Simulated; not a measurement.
# B2Ce2Rh6, PBE: a self-consistent calculation at fixed positions

Program: an electronic-structure code (development build), plane waves with its own PAW datasets. The cell matches entry 1511033 of the Crystallography Open Database, at 1.042 times its volume per atom.

## Input

Lengths are in Å, energies in eV and positions fractional. Keys for the starting density, mixing and convergence are left out.

```yaml
crystal:
  lattice:
    - [4.27116988, 0.0, 0.0]
    - [0.0, 4.27116988, 0.0]
    - [0.0, 0.0, 8.54233976]
  atoms:
    - { symbol: B, position: [0.5, 0.5, 0.25] }
    - { symbol: B, position: [0.5, 0.5, 0.75] }
    - { symbol: Ce, position: [0.0, 0.0, 0.0], spin: 1.0 }
    - { symbol: Ce, position: [0.0, 0.0, 0.5], spin: 1.0 }
    - { symbol: Rh, position: [0.0, 0.5, 0.25], spin: 1.0 }
    - { symbol: Rh, position: [0.0, 0.5, 0.75], spin: 1.0 }
    - { symbol: Rh, position: [0.5, 0.0, 0.25], spin: 1.0 }
    - { symbol: Rh, position: [0.5, 0.0, 0.75], spin: 1.0 }
    - { symbol: Rh, position: [0.5, 0.5, 0.0], spin: 1.0 }
    - { symbol: Rh, position: [0.5, 0.5, 0.5], spin: 1.0 }
kpoints:
  mp_grid: { grid: [4, 4, 2], shift: [0.0, 0.0, 0.0] }
magnetization:
  spin_polarized: true
scf:
  occupations: { method: fermi_dirac }
hamiltonian:
  pseudopotentials: { kind: paw }
  xc: pbe
basis:
  ecutwfc: 420
```

## Result

- Free energy: -51887.9920 eV per cell, -5188.7992 eV per atom (its zero depends on the PAW datasets)
- Energy extrapolated to zero smearing: -51887.8173 eV per cell
- Valence electrons: 132
- k-points at the start of the run: 12
- Spin: collinear
- Total spin moment of the cell: about 0.4 μB

Electrons near each atom are the smooth valence density's integral over a sphere (radii in Å: B 1.15, Ce 1.40, Rh 1.40). The spheres may overlap, only waves up to 11 Å⁻¹ are summed, and the values aren't ionic charges. The spin moments are the program's own, from other spheres that don't overlap.

| Atom | Electrons | Spin moment, μB |
|---|---|---|
| B 1 | 3.22 | 0.00 |
| B 2 | 3.22 | 0.00 |
| Ce 3 | 9.39 | 0.24 |
| Ce 4 | 9.39 | 0.24 |
| Rh 5 | 16.40 | -0.02 |
| Rh 6 | 16.40 | -0.02 |
| Rh 7 | 16.40 | -0.02 |
| Rh 8 | 16.40 | -0.02 |
| Rh 9 | 16.40 | -0.02 |
| Rh 10 | 16.40 | -0.02 |

Long-wave Fourier components of the smooth valence density, as its integral over the cell times exp(-iG·r), in electrons:

| h k l | d, Å | Re | Im |
|---|---|---|---|
| 0 0 2 | 4.271 | -16.4 | 0.00 |
| 0 1 0 | 4.271 | -16.4 | 0.00 |
| 1 0 0 | 4.271 | -16.4 | 0.00 |
| 0 1 2 | 3.020 | -9.73 | 0.00 |
| 0 1 -2 | 3.020 | -9.73 | 0.00 |
| 1 0 2 | 3.020 | -9.73 | 0.00 |
| 1 0 -2 | 3.020 | -9.73 | 0.00 |
| 1 1 0 | 3.020 | -9.73 | 0.00 |
| 1 -1 0 | 3.020 | -9.73 | 0.00 |
| 1 1 2 | 2.466 | 57.0 | 0.00 |
| 1 1 -2 | 2.466 | 57.0 | 0.00 |
| 1 -1 2 | 2.466 | 57.0 | 0.00 |
| 1 -1 -2 | 2.466 | 57.0 | 0.00 |
| 0 0 4 | 2.136 | 49.1 | 0.00 |

This state isn't known to be the ground state. An open f shell has many self-consistent states, and a run often ends in a higher one.
